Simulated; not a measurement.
# AuLi2Sb, PBE: a self-consistent calculation at fixed positions

Program: an electronic-structure code (development build), plane waves with its own PAW datasets. The cell is strained, with displaced atoms. It was generated, and needn't be a real material.

## Input

Lengths are in Å, energies in eV and positions fractional. Keys for the starting density, mixing and convergence are left out.

```yaml
crystal:
  lattice:
    - [-0.035796, 3.099031, 3.163065]
    - [3.282475, -0.085902, 3.213171]
    - [3.308494, 3.175156, -0.11192]
  atoms:
    - { symbol: Au, position: [0.814624, 0.737291, 0.783208] }
    - { symbol: Li, position: [0.545764, 0.484155, 0.486379] }
    - { symbol: Sb, position: [0.919695, 0.06893, 0.99468] }
    - { symbol: Li, position: [0.216825, 0.197084, 0.277356] }
kpoints:
  mp_grid: { grid: [5, 5, 5], shift: [0.5, 0.5, 0.0] }
magnetization:
  spin_polarized: false
scf:
  occupations: { method: fermi_dirac }
  lower_state_search: "off"
hamiltonian:
  pseudopotentials: { kind: paw }
  xc: pbe
basis:
  ecutwfc: 420
```

## Result

- Free energy: -20044.6326 eV per cell, -5011.1582 eV per atom (its zero depends on the PAW datasets)
- Energy extrapolated to zero smearing: -20044.6322 eV per cell
- Valence electrons: 40
- k-points at the start of the run: 63
- Spin: not polarised

Electrons near each atom are the smooth valence density's integral over a sphere (radii in Å: Au 1.40, Li 1.40, Sb 1.40). The spheres may overlap, only waves up to 11 Å⁻¹ are summed, and the values aren't ionic charges.

| Atom | Electrons |
|---|---|
| Au 1 | 18.04 |
| Li 2 | 2.77 |
| Sb 3 | 13.40 |
| Li 4 | 2.89 |

Long-wave Fourier components of the smooth valence density, as the integral over the cell of the density times exp(-iG·r), in electrons:

| h k l | d, Å | Re | Im |
|---|---|---|---|
| 0 0 1 | 3.829 | 11.1 | 11.8 |
| 0 1 0 | 3.790 | 7.10 | 7.23 |
| 1 0 0 | 3.708 | 12.9 | 16.1 |
| 1 1 1 | 3.655 | 0.52 | -8.50 |
| 0 1 1 | 3.313 | -3.75 | -2.09 |
| 1 1 0 | 3.240 | -2.13 | 3.32 |
| 1 0 1 | 3.177 | -2.07 | 11.4 |
| 1 0 -1 | 2.339 | 17.8 | 1.39 |
| 0 1 -1 | 2.328 | 17.7 | 0.24 |
| 1 -1 0 | 2.297 | 14.7 | 0.59 |
| 1 2 1 | 2.295 | 17.1 | -5.00 |
| 1 1 2 | 2.289 | 16.2 | -4.66 |
| 2 1 1 | 2.213 | 12.9 | -2.70 |
| 0 1 2 | 2.004 | 1.67 | -7.64 |

This state isn't known to be the ground state.
